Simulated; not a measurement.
# IrBaO3, r2SCAN: a self-consistent calculation at fixed positions

Program: an electronic-structure code (development build), plane waves with its own PAW datasets. The cell is strained, with displaced atoms. It was generated, and needn't be a real material.

## Input

Lengths are in Å, energies in eV and positions fractional. Keys for the starting density, mixing and convergence are left out.

```yaml
crystal:
  lattice:
    - [4.09136, 0.009263, 0.004788]
    - [0.009263, 4.067164, -0.003858]
    - [0.004788, -0.003858, 4.036627]
  atoms:
    - { symbol: Ir, position: [0.013913, 0.95902, 0.965819] }
    - { symbol: Ba, position: [0.496682, 0.498721, 0.513335] }
    - { symbol: O, position: [0.500194, 0.0171, 0.015944] }
    - { symbol: O, position: [0.977435, 0.526951, 0.015285] }
    - { symbol: O, position: [0.945463, 0.98856, 0.490332] }
kpoints:
  mp_grid: { grid: [5, 5, 5], shift: [0.5, 0.0, 0.0] }
magnetization:
  spin_polarized: false
scf:
  occupations: { method: fermi_dirac, width: 0.0321 }
  lower_state_search: "off"
hamiltonian:
  pseudopotentials: { kind: paw }
  xc: r2scan
basis:
  ecutwfc: 500
```

## Result

- Free energy: -19618.9334 eV per cell, -3923.7867 eV per atom (its zero depends on the PAW datasets)
- Energy extrapolated to zero smearing: -19618.9240 eV per cell
- Valence electrons: 45
- k-points at the start of the run: 63
- Spin: not polarised

Electrons near each atom are the smooth valence density's integral over a sphere (radii in Å: Ir 1.40, Ba 1.40, O 0.95). The spheres may overlap, only waves up to 11 Å⁻¹ are summed, and the values aren't ionic charges.

| Atom | Electrons |
|---|---|
| Ir 1 | 16.54 |
| Ba 2 | 7.41 |
| O 3 | 5.69 |
| O 4 | 5.82 |
| O 5 | 5.73 |

Long-wave Fourier components of the smooth valence density, as its integral over the cell times exp(-iG·r), in electrons:

| h k l | d, Å | Re | Im |
|---|---|---|---|
| 1 0 0 | 4.091 | 11.7 | 1.30 |
| 0 1 0 | 4.067 | 11.8 | 3.77 |
| 0 0 1 | 4.037 | 11.8 | 1.72 |
| 1 1 0 | 2.891 | 7.77 | 4.07 |
| 1 -1 0 | 2.878 | 7.64 | -3.81 |
| 1 0 1 | 2.877 | 8.48 | -0.09 |
| 1 0 -1 | 2.870 | 7.70 | -3.12 |
| 0 1 -1 | 2.868 | 8.14 | 0.92 |
| 0 1 1 | 2.862 | 7.10 | 3.70 |
| 1 1 1 | 2.351 | -5.51 | 2.48 |
| 1 1 -1 | 2.350 | -5.20 | -2.09 |
| 1 -1 1 | 2.347 | -5.22 | -2.90 |
| 1 -1 -1 | 2.340 | -6.17 | -7.14 |
| 2 0 0 | 2.046 | 15.3 | 1.82 |

This state isn't known to be the ground state.
